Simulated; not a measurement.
# SbPtTb, PBE: a self-consistent calculation at fixed positions

Program: an electronic-structure code (development build), plane waves with its own PAW datasets. The cell is a known structure type with other elements put in, then strained and with its atoms displaced. It was generated, and needn't be a real material.

## Input

Lengths are in Å, energies in eV and positions fractional. Keys for the starting density, mixing and convergence are left out.

```yaml
crystal:
  lattice:
    - [0.009415, 3.362382, 3.345883]
    - [3.356766, -0.001757, 3.357055]
    - [3.352342, 3.369129, 0.002668]
  atoms:
    - { symbol: Sb, position: [0.970923, 0.014545, 0.004282] }
    - { symbol: Pt, position: [0.22036, 0.26805, 0.306061] }
    - { symbol: Tb, position: [0.468175, 0.609424, 0.480061] }
kpoints:
  mp_grid: { grid: [5, 5, 5], shift: [0.5, 0.5, 0.5] }
magnetization:
  spin_polarized: true
scf:
  occupations: { method: fermi_dirac }
hamiltonian:
  pseudopotentials: { kind: paw }
  xc: pbe
basis:
  ecutwfc: 420
```

## Result

- Free energy: -28954.0753 eV per cell, -9651.3584 eV per atom (its zero depends on the PAW datasets)
- Energy extrapolated to zero smearing: -28953.9770 eV per cell
- Valence electrons: 52
- k-points at the start of the run: 63
- Spin: collinear
- Total spin moment of the cell: about 5.9 μB

Electrons near each atom are the smooth valence density's integral over a sphere (radii in Å: Sb 1.40, Pt 1.40, Tb 1.40). The spheres may overlap, only waves up to 11 Å⁻¹ are summed, and the values aren't ionic charges. The spin moments are the program's own, from other spheres that don't overlap.

| Atom | Electrons | Spin moment, μB |
|---|---|---|
| Sb 1 | 13.17 | -0.01 |
| Pt 2 | 17.11 | 0.00 |
| Tb 3 | 16.88 | 5.82 |

Long-wave Fourier components of the smooth valence density, as its integral over the cell times exp(-iG·r), in electrons:

| h k l | d, Å | Re | Im |
|---|---|---|---|
| 0 1 0 | 3.881 | -1.36 | -5.49 |
| 1 1 1 | 3.879 | 1.51 | 18.3 |
| 0 0 1 | 3.874 | -7.49 | -14.4 |
| 1 0 0 | 3.864 | -0.44 | -13.8 |
| 1 0 1 | 3.367 | 9.64 | 7.51 |
| 1 1 0 | 3.350 | 8.71 | -5.85 |
| 0 1 1 | 3.350 | 9.47 | -2.43 |
| 0 1 -1 | 2.378 | 21.6 | -5.21 |
| 1 1 2 | 2.376 | 22.9 | -6.87 |
| 1 2 1 | 2.374 | 19.3 | -11.4 |
| 1 -1 0 | 2.373 | 20.6 | 11.5 |
| 2 1 1 | 2.372 | 24.3 | -0.56 |
| 1 0 -1 | 2.364 | 23.3 | 6.42 |
| 1 0 2 | 2.030 | 2.14 | 2.93 |

This state isn't known to be the ground state. An open f shell has many self-consistent states, and a run often ends in a higher one.
